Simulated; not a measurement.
# Cu2Ga2S4, PBE: a self-consistent calculation at fixed positions

Program: an electronic-structure code (development build), plane waves with its own PAW datasets. The cell is a slab in vacuum. It was generated, and needn't be a real material.

## Input

Lengths are in Å, energies in eV and positions fractional. Keys for the starting density, mixing and convergence are left out.

```yaml
crystal:
  lattice:
    - [5.422349, 0.0, 0.0]
    - [2.652532, -9.73572, 0.0]
    - [0.0, 0.0, 11.814363]
  atoms:
    - { symbol: Cu, position: [0.037565, 0.918435, 0.056246] }
    - { symbol: Cu, position: [0.472723, 0.060178, 0.234434] }
    - { symbol: Ga, position: [0.65592, 0.67618, 0.175849] }
    - { symbol: Ga, position: [0.855036, 0.298203, 0.110458] }
    - { symbol: S, position: [0.533388, 0.491481, 0.140765] }
    - { symbol: S, position: [0.318546, 0.860627, 0.21128] }
    - { symbol: S, position: [0.864858, 0.720381, 0.01289] }
    - { symbol: S, position: [0.677131, 0.118575, 0.061402] }
kpoints:
  mp_grid: { grid: [4, 2, 1], shift: [0.0, 0.5, 0.0] }
magnetization:
  spin_polarized: false
scf:
  occupations: { method: fermi_dirac }
  lower_state_search: "off"
hamiltonian:
  pseudopotentials: { kind: paw }
  xc: pbe
basis:
  ecutwfc: 420
```

## Result

- Free energy: -24422.8633 eV per cell, -3052.8579 eV per atom (its zero depends on the PAW datasets)
- Energy extrapolated to zero smearing: -24422.7462 eV per cell
- Valence electrons: 88
- k-points at the start of the run: 4
- Spin: not polarised

Electrons near each atom are the smooth valence density's integral over a sphere (radii in Å: Cu 1.40, Ga 1.40, S 1.32). The spheres may overlap, only waves up to 11 Å⁻¹ are summed, and the values aren't ionic charges.

| Atom | Electrons |
|---|---|
| Cu 1 | 18.24 |
| Cu 2 | 18.10 |
| Ga 3 | 12.15 |
| Ga 4 | 11.84 |
| S 5 | 5.31 |
| S 6 | 5.27 |
| S 7 | 5.12 |
| S 8 | 5.19 |

Long-wave Fourier components of the smooth valence density, as its integral over the cell times exp(-iG·r), in electrons:

| h k l | d, Å | Re | Im |
|---|---|---|---|
| 0 0 1 | 11.814 | 50.6 | -56.7 |
| 0 1 0 | 9.736 | 24.9 | 7.33 |
| 0 1 1 | 7.513 | 12.8 | -9.27 |
| 0 1 -1 | 7.513 | 9.76 | 22.0 |
| 0 0 2 | 5.907 | -5.52 | -46.7 |
| 1 0 0 | 5.232 | -5.13 | 15.4 |
| 1 1 0 | 5.215 | 4.53 | -8.64 |
| 0 1 2 | 5.050 | -0.39 | -0.76 |
| 0 1 -2 | 5.050 | -3.78 | 8.67 |
| 0 2 0 | 4.868 | 5.45 | -0.77 |
| 1 0 1 | 4.784 | 21.8 | 30.8 |
| 1 0 -1 | 4.784 | 6.15 | -4.26 |
| 1 1 1 | 4.771 | 4.66 | 4.49 |
| 1 1 -1 | 4.771 | 28.1 | -7.76 |

This state isn't known to be the ground state.
